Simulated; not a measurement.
# Ta2As4, r2SCAN: a self-consistent calculation at fixed positions

Program: an electronic-structure code (development build), plane waves with its own PAW datasets. The cell is a known structure type with other elements put in, then strained and with its atoms displaced. It was generated, and needn't be a real material.

## Input

Lengths are in Å, energies in eV and positions fractional. Keys for the starting density, mixing and convergence are left out.

```yaml
crystal:
  lattice:
    - [-0.004352, 3.393186, 0.012827]
    - [4.631131, -1.702572, -0.056496]
    - [-0.694232, 1.671435, -6.729988]
  atoms:
    - { symbol: Ta, position: [0.792392, 0.414195, 0.728701] }
    - { symbol: Ta, position: [0.198193, 0.611406, 0.285925] }
    - { symbol: As, position: [0.16148, 0.21016, 0.989591] }
    - { symbol: As, position: [0.90737, 0.737777, 0.033397] }
    - { symbol: As, position: [0.579887, 0.749281, 0.608834] }
    - { symbol: As, position: [0.37308, 0.209205, 0.443362] }
kpoints:
  mp_grid: { grid: [6, 4, 3], shift: [0.0, 0.5, 0.0] }
magnetization:
  spin_polarized: false
scf:
  occupations: { method: cold, width: 0.0453 }
  lower_state_search: "off"
hamiltonian:
  pseudopotentials: { kind: paw }
  xc: r2scan
basis:
  ecutwfc: 500
```

## Result

- Free energy: -39347.8615 eV per cell, -6557.9769 eV per atom (its zero depends on the PAW datasets)
- Energy extrapolated to zero smearing: -39347.8612 eV per cell
- Valence electrons: 86
- k-points at the start of the run: 36
- Spin: not polarised

Electrons near each atom are the smooth valence density's integral over a sphere (radii in Å: Ta 1.40, As 1.40). The spheres may overlap, only waves up to 11 Å⁻¹ are summed, and the values aren't ionic charges.

| Atom | Electrons |
|---|---|
| Ta 1 | 11.55 |
| Ta 2 | 11.27 |
| As 3 | 14.47 |
| As 4 | 14.70 |
| As 5 | 14.48 |
| As 6 | 14.30 |

Long-wave Fourier components of the smooth valence density, as the integral over the cell of the density times exp(-iG·r), in electrons:

| h k l | d, Å | Re | Im |
|---|---|---|---|
| 0 0 1 | 6.743 | -0.38 | 2.11 |
| 0 1 0 | 4.610 | -10.2 | 1.99 |
| 0 1 -1 | 3.979 | 0.14 | 2.63 |
| 0 1 1 | 3.653 | 2.80 | -0.52 |
| 0 0 2 | 3.372 | 17.0 | -5.30 |
| 1 0 0 | 3.123 | 1.76 | -5.34 |
| 1 -1 1 | 3.119 | 5.17 | -2.89 |
| 1 -1 0 | 3.085 | 14.3 | -6.93 |
| 1 0 1 | 3.070 | 10.0 | -4.52 |
| 0 1 -2 | 2.848 | -5.49 | -7.80 |
| 1 0 -1 | 2.645 | 38.1 | 4.77 |
| 1 -1 2 | 2.631 | 32.3 | -10.7 |
| 0 1 2 | 2.610 | 28.9 | -4.12 |
| 1 -1 -1 | 2.571 | 9.61 | -5.42 |

This state isn't known to be the ground state.
